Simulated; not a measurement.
# TmCl, r2SCAN +U: a self-consistent calculation at fixed positions

Program: an electronic-structure code (development build), plane waves with its own PAW datasets. The cell is a known structure type with other elements put in, then strained and with its atoms displaced. It was generated, and needn't be a real material.

## Input

Lengths are in Å, energies in eV and positions fractional. Keys for the starting density, mixing and convergence are left out.

```yaml
crystal:
  lattice:
    - [3.389364, 0.006891, -0.014356]
    - [0.006891, 3.522177, -0.103707]
    - [-0.014356, -0.103707, 3.376288]
  atoms:
    - { symbol: Tm, position: [0.963953, 0.90062, 0.989547] }
    - { symbol: Cl, position: [0.401553, 0.434393, 0.369933] }
kpoints:
  mp_grid: { grid: [5, 5, 5], shift: [0.0, 0.5, 0.5] }
magnetization:
  spin_polarized: false
scf:
  occupations: { method: fermi_dirac, width: 0.0558 }
hamiltonian:
  pseudopotentials: { kind: paw }
  xc: r2scan
  hubbard:
    projectors: all-electron-ortho-atomic
    sites: [{ species: Tm, l: f, u_eff: 2.54 }]
basis:
  ecutwfc: 500
```

## Result

- Free energy: -14006.9743 eV per cell, -7003.4871 eV per atom (its zero depends on the PAW datasets)
- Energy extrapolated to zero smearing: -14006.9340 eV per cell
- Valence electrons: 30
- k-points at the start of the run: 63
- Spin: not polarised

Electrons near each atom are the smooth valence density's integral over a sphere (radii in Å: Tm 1.40, Cl 1.28). The spheres may overlap, only waves up to 11 Å⁻¹ are summed, and the values aren't ionic charges.

| Atom | Electrons |
|---|---|
| Tm 1 | 21.17 |
| Cl 2 | 6.38 |

Eigenvalues of the Hubbard occupation matrices (for one spin):

- Tm 1 4f: 0.59 0.97 0.98 0.98 0.99 0.99 0.99

Long-wave Fourier components of the smooth valence density, as its integral over the cell times exp(-iG·r), in electrons:

| h k l | d, Å | Re | Im |
|---|---|---|---|
| 0 1 0 | 3.517 | 10.2 | 8.46 |
| 1 0 0 | 3.389 | 13.3 | 1.43 |
| 0 0 1 | 3.372 | 14.1 | -1.91 |
| 0 1 -1 | 2.510 | 14.4 | 6.52 |
| 1 1 0 | 2.445 | 10.5 | 12.6 |
| 1 -1 0 | 2.436 | 15.2 | -4.90 |
| 1 0 -1 | 2.400 | 15.9 | 1.73 |
| 1 0 1 | 2.381 | 13.4 | 6.20 |
| 0 1 1 | 2.364 | 11.2 | 10.8 |
| 1 1 -1 | 2.026 | 6.98 | 8.07 |
| 1 -1 1 | 2.009 | 10.4 | -5.01 |
| 1 -1 -1 | 1.942 | 9.17 | -4.39 |
| 1 1 1 | 1.936 | 7.22 | 7.85 |
| 0 2 0 | 1.759 | 3.79 | 10.3 |

A later search on this cell and these settings reached a state 2.3 meV per atom lower, so the state above isn't the ground state.
